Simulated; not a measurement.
# Br6Ta2, B3LYP5: a self-consistent calculation at fixed positions

Program: an electronic-structure code (development build), plane waves with its own PAW datasets. The cell is a known structure type with other elements put in, at an estimated volume. It was generated, and needn't be a real material.

## Input

Lengths are in Å, energies in eV and positions fractional. Keys for the starting density, mixing and convergence are left out.

```yaml
crystal:
  lattice:
    - [6.475919, 0.0, 0.0]
    - [-3.23796, 5.608318, 0.0]
    - [-3.23796, 1.869439, 6.208675]
  atoms:
    - { symbol: Br, position: [0.7321, 0.9209, 0.2391] }
    - { symbol: Br, position: [0.0791, 0.5721, 0.2391] }
    - { symbol: Br, position: [0.4279, 0.2679, 0.2391] }
    - { symbol: Br, position: [0.2679, 0.0791, 0.7609] }
    - { symbol: Br, position: [0.9209, 0.4279, 0.7609] }
    - { symbol: Br, position: [0.5721, 0.7321, 0.7609] }
    - { symbol: Ta, position: [0.3336, 0.6664, 0.0008] }
    - { symbol: Ta, position: [0.6664, 0.3336, 0.9992] }
kpoints:
  mp_grid: { grid: [2, 2, 2], shift: [0, 0, 0] }
magnetization:
  spin_polarized: false
scf:
  occupations: { method: gaussian, width: 0.1705 }
hamiltonian:
  pseudopotentials: { kind: paw }
  xc: b3lyp5
basis:
  ecutwfc: 420
```

## Result

The hybrid ran on the mesh above. Its free energy and density were then corrected to a 4×4×3 mesh, by adding the change that a BLYP run showed between the two meshes.

- Free energy: -36618.7343 eV per cell, -4577.3418 eV per atom (its zero depends on the PAW datasets)
- Valence electrons: 68
- k-points at the start of the run: 4
- Spin: not polarised

Electrons near each atom are the smooth valence density's integral over a sphere (radii in Å: Br 1.40, Ta 1.40). The spheres may overlap, only waves up to 11 Å⁻¹ are summed, and the values aren't ionic charges.

| Atom | Electrons |
|---|---|
| Br 1 | 6.21 |
| Br 2 | 6.21 |
| Br 3 | 6.21 |
| Br 4 | 6.21 |
| Br 5 | 6.21 |
| Br 6 | 6.21 |
| Ta 7 | 11.13 |
| Ta 8 | 11.13 |

Long-wave Fourier components of the smooth valence density, as the integral over the cell of the density times exp(-iG·r), in electrons:

| h k l | d, Å | Re | Im |
|---|---|---|---|
| 0 0 1 | 6.209 | 23.7 | 0.00 |
| 0 1 0 | 5.370 | -11.5 | 0.00 |
| 1 0 0 | 5.370 | -11.5 | 0.00 |
| 1 -1 -1 | 5.370 | -11.5 | 0.00 |
| 0 1 1 | 4.804 | -10.3 | 0.00 |
| 1 0 -1 | 4.804 | -10.3 | 0.00 |
| 1 -1 0 | 4.804 | -10.3 | 0.00 |
| 0 1 -1 | 3.583 | -7.28 | 0.00 |
| 1 -1 -2 | 3.583 | -7.28 | 0.00 |
| 1 0 1 | 3.583 | -7.28 | 0.00 |
| 1 -2 -1 | 3.238 | 4.51 | 0.00 |
| 1 1 0 | 3.238 | 4.51 | 0.00 |
| 2 -1 -1 | 3.238 | 4.51 | 0.00 |
| 0 0 2 | 3.104 | -4.59 | 0.00 |

This state isn't known to be the ground state.
